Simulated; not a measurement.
# SeBi2Te2, PBE0: a self-consistent calculation at fixed positions

Program: an electronic-structure code (development build), plane waves with its own PAW datasets. The cell is a known structure type with other elements put in, at an estimated volume. It was generated, and needn't be a real material.

## Input

Lengths are in Å, energies in eV and positions fractional. Keys for the starting density, mixing and convergence are left out.

```yaml
crystal:
  lattice:
    - [0.0, 4.502395, 0.0]
    - [4.502395, 0.0, 0.0]
    - [2.251198, 2.251198, -7.066018]
  atoms:
    - { symbol: Se, position: [0.0, 0.0, 0.0] }
    - { symbol: Bi, position: [0.353, 0.353, 0.294] }
    - { symbol: Bi, position: [0.647, 0.647, 0.706] }
    - { symbol: Te, position: [0.5, 0.0, 0.0] }
    - { symbol: Te, position: [0.0, 0.5, 0.0] }
kpoints:
  mp_grid: { grid: [3, 3, 2], shift: [0, 0, 0] }
magnetization:
  spin_polarized: false
scf:
  occupations: { method: fermi_dirac }
hamiltonian:
  pseudopotentials: { kind: paw }
  xc: pbe0
basis:
  ecutwfc: 420
```

## Result

The hybrid ran on the mesh above. Its free energy and density were then corrected to a 4×4×3 mesh, by adding the change that a PBE run showed between the two meshes.

- Free energy: -44222.1579 eV per cell, -8844.4316 eV per atom (its zero depends on the PAW datasets)
- Valence electrons: 78
- k-points at the start of the run: 8
- Spin: not polarised

Electrons near each atom are the smooth valence density's integral over a sphere (radii in Å: Se 1.40, Bi 1.40, Te 1.40). The spheres may overlap, only waves up to 11 Å⁻¹ are summed, and the values aren't ionic charges.

| Atom | Electrons |
|---|---|
| Se 1 | 16.39 |
| Bi 2 | 12.80 |
| Bi 3 | 12.80 |
| Te 4 | 14.65 |
| Te 5 | 14.65 |

Long-wave Fourier components of the smooth valence density, as its integral over the cell times exp(-iG·r), in electrons:

| h k l | d, Å | Re | Im |
|---|---|---|---|
| 0 0 1 | 7.066 | 36.0 | 0.00 |
| 0 1 0 | 4.290 | 0.17 | 0.00 |
| 0 1 1 | 4.290 | 0.16 | 0.00 |
| 1 0 0 | 4.290 | 0.17 | 0.00 |
| 1 0 1 | 4.290 | 0.16 | 0.00 |
| 0 0 2 | 3.533 | 17.4 | 0.00 |
| 0 1 -1 | 3.255 | 27.3 | 0.00 |
| 1 0 -1 | 3.255 | 27.3 | 0.00 |
| 0 1 2 | 3.255 | 27.3 | 0.00 |
| 1 0 2 | 3.255 | 27.3 | 0.00 |
| 1 -1 0 | 3.184 | 8.38 | 0.00 |
| 1 1 1 | 3.184 | 8.43 | 0.00 |
| 1 1 0 | 2.903 | -11.6 | 0.00 |
| 1 -1 1 | 2.903 | -11.6 | 0.00 |

This state isn't known to be the ground state.
